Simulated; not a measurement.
# IrP, PBE +U with spin-orbit coupling: a self-consistent calculation at fixed positions

Program: an electronic-structure code (development build), plane waves with its own PAW datasets. The cell is a known structure type with other elements put in, at an estimated volume, with no exact symmetry. It was generated, and needn't be a real material.

## Input

Lengths are in Å, energies in eV and positions fractional. Keys for the starting density, mixing and convergence are left out.

```yaml
crystal:
  lattice:
    - [0.0, 2.58100303, 2.58100303]
    - [2.58100303, 0.0, 2.58100303]
    - [2.58100303, 2.58100303, 0.0]
  atoms:
    - { symbol: Ir, position: [0.988286211, 0.017971209, 0.997062031] }
    - { symbol: P, position: [0.503905605, 0.53199103, 0.483461854] }
kpoints:
  mp_grid: { grid: [6, 6, 6], shift: [0.0, 0.0, 0.0] }
magnetization:
  noncollinear: true
  spin_orbit: true
scf:
  occupations: { method: fermi_dirac, width: 0.0123 }
hamiltonian:
  pseudopotentials: { kind: paw_fr }
  xc: pbe
  hubbard:
    projectors: all-electron-ortho-atomic
    sites: [{ species: Ir, l: d, u_eff: 3.16 }]
    double_counting: amf
basis:
  ecutwfc: 420
```

## Result

- Free energy: -12722.7934 eV per cell, -6361.3967 eV per atom (its zero depends on the PAW datasets)
- Energy extrapolated to zero smearing: -12722.7931 eV per cell
- Valence electrons: 22
- k-points at the start of the run: 112
- Spin: spinor wavefunctions, with every site's spin moment under 0.01 μB

Electrons near each atom are the smooth valence density's integral over a sphere (radii in Å: Ir 1.40, P 1.39). The spheres may overlap, only waves up to 11 Å⁻¹ are summed, and the values aren't ionic charges.

| Atom | Electrons |
|---|---|
| Ir 1 | 15.81 |
| P 2 | 4.60 |

Eigenvalues of the Hubbard occupation matrices (spin and orbital together):

- Ir 1 5d: 0.56 0.56 0.57 0.57 0.91 0.91 0.95 0.95 0.95 0.95

Long-wave Fourier components of the smooth valence density, as its integral over the cell times exp(-iG·r), in electrons:

| h k l | d, Å | Re | Im |
|---|---|---|---|
| 0 1 0 | 2.980 | 8.14 | -0.75 |
| 1 0 0 | 2.980 | 8.14 | 0.79 |
| 1 1 1 | 2.980 | 8.18 | 0.03 |
| 0 0 1 | 2.980 | 8.18 | -0.02 |
| 0 1 1 | 2.581 | 9.42 | -0.90 |
| 1 0 1 | 2.581 | 9.43 | 0.86 |
| 1 1 0 | 2.581 | 9.43 | -0.56 |
| 0 1 -1 | 1.825 | 4.81 | -0.65 |
| 1 0 -1 | 1.825 | 4.85 | 0.25 |
| 1 1 2 | 1.825 | 4.86 | -0.01 |
| 1 2 1 | 1.825 | 4.81 | -0.66 |
| 1 -1 0 | 1.825 | 4.78 | 0.90 |
| 2 1 1 | 1.825 | 4.85 | 0.24 |
| 0 2 1 | 1.556 | 3.30 | -0.68 |

This state isn't known to be the ground state.
